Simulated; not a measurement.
# DyRu2Si2, LDA: a self-consistent calculation at fixed positions

Program: an electronic-structure code (development build), plane waves with its own PAW datasets. The cell is strained, with displaced atoms. It was generated, and needn't be a real material.

## Input

Lengths are in Å, energies in eV and positions fractional. Keys for the starting density, mixing and convergence are left out.

```yaml
crystal:
  lattice:
    - [0.067688, 4.222405, -0.037725]
    - [4.216809, 0.067688, 0.03098]
    - [2.107001, 2.187968, -4.737478]
  atoms:
    - { symbol: Dy, position: [0.040835, 0.997888, 0.980541] }
    - { symbol: Ru, position: [0.757771, 0.238847, 0.487762] }
    - { symbol: Ru, position: [0.247794, 0.786155, 0.49266] }
    - { symbol: Si, position: [0.353633, 0.352229, 0.288103] }
    - { symbol: Si, position: [0.64711, 0.654836, 0.710847] }
kpoints:
  mp_grid: { grid: [5, 5, 4], shift: [0.0, 0.5, 0.0] }
magnetization:
  spin_polarized: false
scf:
  occupations: { method: fermi_dirac }
  lower_state_search: "off"
hamiltonian:
  pseudopotentials: { kind: paw }
  xc: lda
basis:
  ecutwfc: 420
```

## Result

- Free energy: -23124.9461 eV per cell, -4624.9892 eV per atom (its zero depends on the PAW datasets)
- Energy extrapolated to zero smearing: -23124.5304 eV per cell
- Valence electrons: 60
- k-points at the start of the run: 51
- Spin: not polarised

Electrons near each atom are the smooth valence density's integral over a sphere (radii in Å: Dy 1.40, Ru 1.40, Si 1.40). The spheres may overlap, only waves up to 11 Å⁻¹ are summed, and the values aren't ionic charges.

| Atom | Electrons |
|---|---|
| Dy 1 | 17.90 |
| Ru 2 | 15.59 |
| Ru 3 | 15.60 |
| Si 4 | 4.14 |
| Si 5 | 3.98 |

Long-wave Fourier components of the smooth valence density, as its integral over the cell times exp(-iG·r), in electrons:

| h k l | d, Å | Re | Im |
|---|---|---|---|
| 0 0 1 | 4.733 | -11.0 | 0.38 |
| 1 0 1 | 3.881 | 11.9 | -2.01 |
| 0 1 0 | 3.872 | 16.1 | -0.03 |
| 0 1 1 | 3.829 | 8.32 | 2.11 |
| 1 0 0 | 3.829 | 12.7 | -3.76 |
| 1 1 1 | 3.032 | -4.51 | -0.91 |
| 1 -1 0 | 2.935 | -4.60 | -4.46 |
| 1 1 2 | 2.555 | 27.1 | 0.44 |
| 1 1 0 | 2.550 | 26.5 | -4.22 |
| 1 0 2 | 2.550 | 12.3 | -0.13 |
| 0 1 -1 | 2.545 | 10.1 | -0.93 |
| 1 -1 1 | 2.521 | 26.3 | 0.31 |
| 0 1 2 | 2.508 | 14.5 | 2.91 |
| 1 0 -1 | 2.505 | 10.5 | -4.00 |

This state isn't known to be the ground state.
